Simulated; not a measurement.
# Na2N2O6, PBE: a self-consistent calculation at fixed positions

Program: an electronic-structure code (development build), plane waves with its own PAW datasets. The cell is strained, with displaced atoms. It was generated, and needn't be a real material.

## Input

Lengths are in Å, energies in eV and positions fractional. Keys for the starting density, mixing and convergence are left out.

```yaml
crystal:
  lattice:
    - [2.503098, 4.318979, -0.014721]
    - [-2.636584, 4.396047, 0.041266]
    - [-2.655056, 1.508271, 5.619361]
  atoms:
    - { symbol: Na, position: [0.003393, 0.992691, 0.003135] }
    - { symbol: Na, position: [0.494328, 0.00685, 0.492731] }
    - { symbol: "N", position: [0.256156, 0.494613, 0.753711] }
    - { symbol: "N", position: [0.747419, 0.502277, 0.249421] }
    - { symbol: O, position: [0.484484, 0.274903, 0.741508] }
    - { symbol: O, position: [0.250571, 0.743506, 0.74926] }
    - { symbol: O, position: [0.014604, 0.497938, 0.749453] }
    - { symbol: O, position: [0.512621, 0.73833, 0.245241] }
    - { symbol: O, position: [0.749075, 0.273064, 0.242358] }
    - { symbol: O, position: [0.985787, 0.503885, 0.253174] }
kpoints:
  mp_grid: { grid: [4, 5, 3], shift: [0.0, 0.5, 0.5] }
magnetization:
  spin_polarized: false
scf:
  occupations: { method: fermi_dirac }
  lower_state_search: "off"
hamiltonian:
  pseudopotentials: { kind: paw }
  xc: pbe
basis:
  ecutwfc: 420
```

## Result

- Free energy: -7139.2077 eV per cell, -713.9208 eV per atom (its zero depends on the PAW datasets)
- Energy extrapolated to zero smearing: -7139.2077 eV per cell
- Valence electrons: 64
- k-points at the start of the run: 31
- Spin: not polarised

Electrons near each atom are the smooth valence density's integral over a sphere (radii in Å: Na 1.40, N 1.02, O 0.95). The spheres may overlap, only waves up to 11 Å⁻¹ are summed, and the values aren't ionic charges.

| Atom | Electrons |
|---|---|
| Na 1 | 8.32 |
| Na 2 | 8.30 |
| N 3 | 7.24 |
| N 4 | 7.44 |
| O 5 | 6.16 |
| O 6 | 6.02 |
| O 7 | 6.14 |
| O 8 | 6.14 |
| O 9 | 6.16 |
| O 10 | 6.16 |

Long-wave Fourier components of the smooth valence density, as its integral over the cell times exp(-iG·r), in electrons:

| h k l | d, Å | Re | Im |
|---|---|---|---|
| 0 0 1 | 5.586 | 0.10 | -0.51 |
| 0 1 1 | 4.356 | 0.34 | 0.45 |
| 1 0 0 | 4.210 | -0.23 | -0.55 |
| 1 1 0 | 4.210 | 0.28 | -0.24 |
| 0 1 0 | 3.918 | -4.55 | 0.14 |
| 1 0 -1 | 3.898 | -4.20 | 0.19 |
| 1 1 1 | 3.874 | -3.63 | 0.35 |
| 0 1 2 | 3.096 | 29.7 | 0.14 |
| 1 1 -1 | 3.011 | 29.7 | -0.75 |
| 1 0 1 | 3.000 | 29.5 | 0.43 |
| 0 0 2 | 2.793 | -18.1 | -0.56 |
| 1 0 -2 | 2.680 | -0.29 | -0.28 |
| 1 1 2 | 2.663 | -0.15 | -0.84 |
| 0 1 -1 | 2.657 | -0.23 | 1.01 |

This state isn't known to be the ground state.
